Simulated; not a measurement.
# Ni4B4Br2, LC-ωPBE: a self-consistent calculation at fixed positions

Program: an electronic-structure code (development build), plane waves with its own PAW datasets. The cell is a known structure type with other elements put in, at an estimated volume. It was generated, and needn't be a real material.

## Input

Lengths are in Å, energies in eV and positions fractional. Keys for the starting density, mixing and convergence are left out.

```yaml
crystal:
  lattice:
    - [2.899839, 2.38679, 0.0]
    - [2.899839, -2.38679, 0.0]
    - [0.0, 0.0, -10.109285]
  atoms:
    - { symbol: Ni, position: [0.2038, 0.2038, 0.0] }
    - { symbol: Ni, position: [0.7962, 0.7962, 0.5] }
    - { symbol: Ni, position: [0.7962, 0.7962, 0.0] }
    - { symbol: Ni, position: [0.2038, 0.2038, 0.5] }
    - { symbol: B, position: [0.3117, 0.6883, 0.432] }
    - { symbol: B, position: [0.6883, 0.3117, 0.932] }
    - { symbol: B, position: [0.6883, 0.3117, 0.568] }
    - { symbol: B, position: [0.3117, 0.6883, 0.068] }
    - { symbol: Br, position: [0.2027, 0.7973, 0.75] }
    - { symbol: Br, position: [0.7973, 0.2027, 0.25] }
kpoints:
  mp_grid: { grid: [4, 4, 1], shift: [0, 0, 0] }
magnetization:
  spin_polarized: false
scf:
  occupations: { method: cold, width: 0.1794 }
hamiltonian:
  pseudopotentials: { kind: paw }
  xc: lc_wpbe
total_charge: 1
basis:
  ecutwfc: 420
```

## Result

The hybrid ran on the mesh above. Its free energy and density were then corrected to a 5×5×2 mesh, by adding the change that a PBE run showed between the two meshes.

- Free energy: -29550.5999 eV per cell, -2955.0600 eV per atom (its zero depends on the PAW datasets)
- Valence electrons: 97
- k-points at the start of the run: 7
- Spin: not polarised

Electrons near each atom are the smooth valence density's integral over a sphere (radii in Å: Ni 1.38, B 1.15, Br 1.40). The spheres may overlap, only waves up to 11 Å⁻¹ are summed, and the values aren't ionic charges.

| Atom | Electrons |
|---|---|
| Ni 1 | 18.18 |
| Ni 2 | 18.18 |
| Ni 3 | 18.18 |
| Ni 4 | 18.18 |
| B 5 | 2.51 |
| B 6 | 2.51 |
| B 7 | 2.51 |
| B 8 | 2.51 |
| Br 9 | 5.85 |
| Br 10 | 5.85 |

Long-wave Fourier components of the smooth valence density, as its integral over the cell times exp(-iG·r), in electrons:

| h k l | d, Å | Re | Im |
|---|---|---|---|
| 0 0 2 | 5.055 | 60.0 | 0.00 |
| 0 1 0 | 3.686 | 16.8 | 0.00 |
| 1 0 0 | 3.686 | 16.8 | 0.00 |
| 0 1 1 | 3.463 | -4.69 | 0.00 |
| 0 1 -1 | 3.463 | 4.69 | 0.00 |
| 1 0 1 | 3.463 | 4.69 | 0.00 |
| 1 0 -1 | 3.463 | -4.69 | 0.00 |
| 0 1 2 | 2.978 | 12.6 | 0.00 |
| 0 1 -2 | 2.978 | 12.6 | 0.00 |
| 1 0 2 | 2.978 | 12.6 | 0.00 |
| 1 0 -2 | 2.978 | 12.6 | 0.00 |
| 1 1 0 | 2.900 | -35.5 | 0.00 |
| 0 0 4 | 2.527 | 53.6 | 0.00 |
| 1 1 2 | 2.515 | -42.5 | 0.00 |

This state isn't known to be the ground state.
